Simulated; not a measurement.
# Ce3VBr3, PBE: a self-consistent calculation at fixed positions

Program: an electronic-structure code (development build), plane waves with its own PAW datasets. The cell is a known structure type with other elements put in, at an estimated volume. It was generated, and needn't be a real material.

## Input

Lengths are in Å, energies in eV and positions fractional. Keys for the starting density, mixing and convergence are left out.

```yaml
crystal:
  lattice:
    - [5.99303707, 0.0, 0.0]
    - [0.0, 5.99303707, 0.0]
    - [0.0, 0.0, 5.99303707]
  atoms:
    - { symbol: Ce, position: [0.5, 0.5, 0.0], spin: 1, spin_axis: [1.0, 0.0, 0.0] }
    - { symbol: Ce, position: [0.0, 0.5, 0.5], spin: 1, spin_axis: [1.0, 0.0, 0.0] }
    - { symbol: Ce, position: [0.5, 0.0, 0.5], spin: 1, spin_axis: [1.0, 0.0, 0.0] }
    - { symbol: V, position: [0.5, 0.5, 0.5], spin: 2, spin_axis: [1.0, 0.0, 0.0] }
    - { symbol: Br, position: [0.5, 0.0, 0.0] }
    - { symbol: Br, position: [0.0, 0.5, 0.0] }
    - { symbol: Br, position: [0.0, 0.0, 0.5] }
kpoints:
  mp_grid: { grid: [3, 3, 3], shift: [0.0, 0.0, 0.0] }
magnetization:
  noncollinear: true
  spin_orbit: false
scf:
  occupations: { method: gaussian, width: 0.0975 }
hamiltonian:
  pseudopotentials: { kind: paw }
  xc: pbe
basis:
  ecutwfc: 420
```

## Result

The moments were held by a constraint that the input above leaves out: spin_locking {"lock_directions": true}.

- Free energy: -30994.4748 eV per cell, -4427.7821 eV per atom (its zero depends on the PAW datasets)
- Energy extrapolated to zero smearing: -30994.4182 eV per cell
- Valence electrons: 70
- k-points at the start of the run: 4
- Spin: spinor wavefunctions
- Total spin moment of the cell: about (2.0, 0.0, 0.0) μB

Electrons near each atom are the smooth valence density's integral over a sphere (radii in Å: Ce 1.40, V 1.40, Br 1.40). The spheres may overlap, only waves up to 11 Å⁻¹ are summed, and the values aren't ionic charges. The spin moments are the program's own, under a smooth weight round each atom that overlaps its neighbours', so an atom can show some of a neighbour's spin and they needn't add up to the total.

| Atom | Electrons | Spin moment (x, y, z), μB |
|---|---|---|
| Ce 1 | 9.38 | 0.58, 0.00, 0.00 |
| Ce 2 | 9.38 | 0.58, 0.00, 0.00 |
| Ce 3 | 9.38 | 0.58, 0.00, 0.00 |
| V 4 | 12.05 | 0.00, 0.00, 0.00 |
| Br 5 | 6.17 | 0.00, 0.00, 0.00 |
| Br 6 | 6.17 | 0.00, 0.00, 0.00 |
| Br 7 | 6.17 | 0.00, 0.00, 0.00 |

Long-wave Fourier components of the smooth valence density, as its integral over the cell times exp(-iG·r), in electrons:

| h k l | d, Å | Re | Im |
|---|---|---|---|
| 0 0 1 | 5.993 | -15.2 | 0.00 |
| 0 1 0 | 5.993 | -15.2 | 0.00 |
| 1 0 0 | 5.993 | -15.2 | 0.00 |
| 0 1 1 | 4.238 | -1.19 | 0.00 |
| 0 1 -1 | 4.238 | -1.19 | 0.00 |
| 1 0 1 | 4.238 | -1.19 | 0.00 |
| 1 0 -1 | 4.238 | -1.19 | 0.00 |
| 1 1 0 | 4.238 | -1.19 | 0.00 |
| 1 -1 0 | 4.238 | -1.19 | 0.00 |
| 1 1 1 | 3.460 | -2.89 | 0.00 |
| 1 1 -1 | 3.460 | -2.89 | 0.00 |
| 1 -1 1 | 3.460 | -2.89 | 0.00 |
| 1 -1 -1 | 3.460 | -2.89 | 0.00 |
| 0 0 2 | 2.997 | 30.6 | 0.00 |

An open f shell has many self-consistent states, and a run often ends in a higher one.
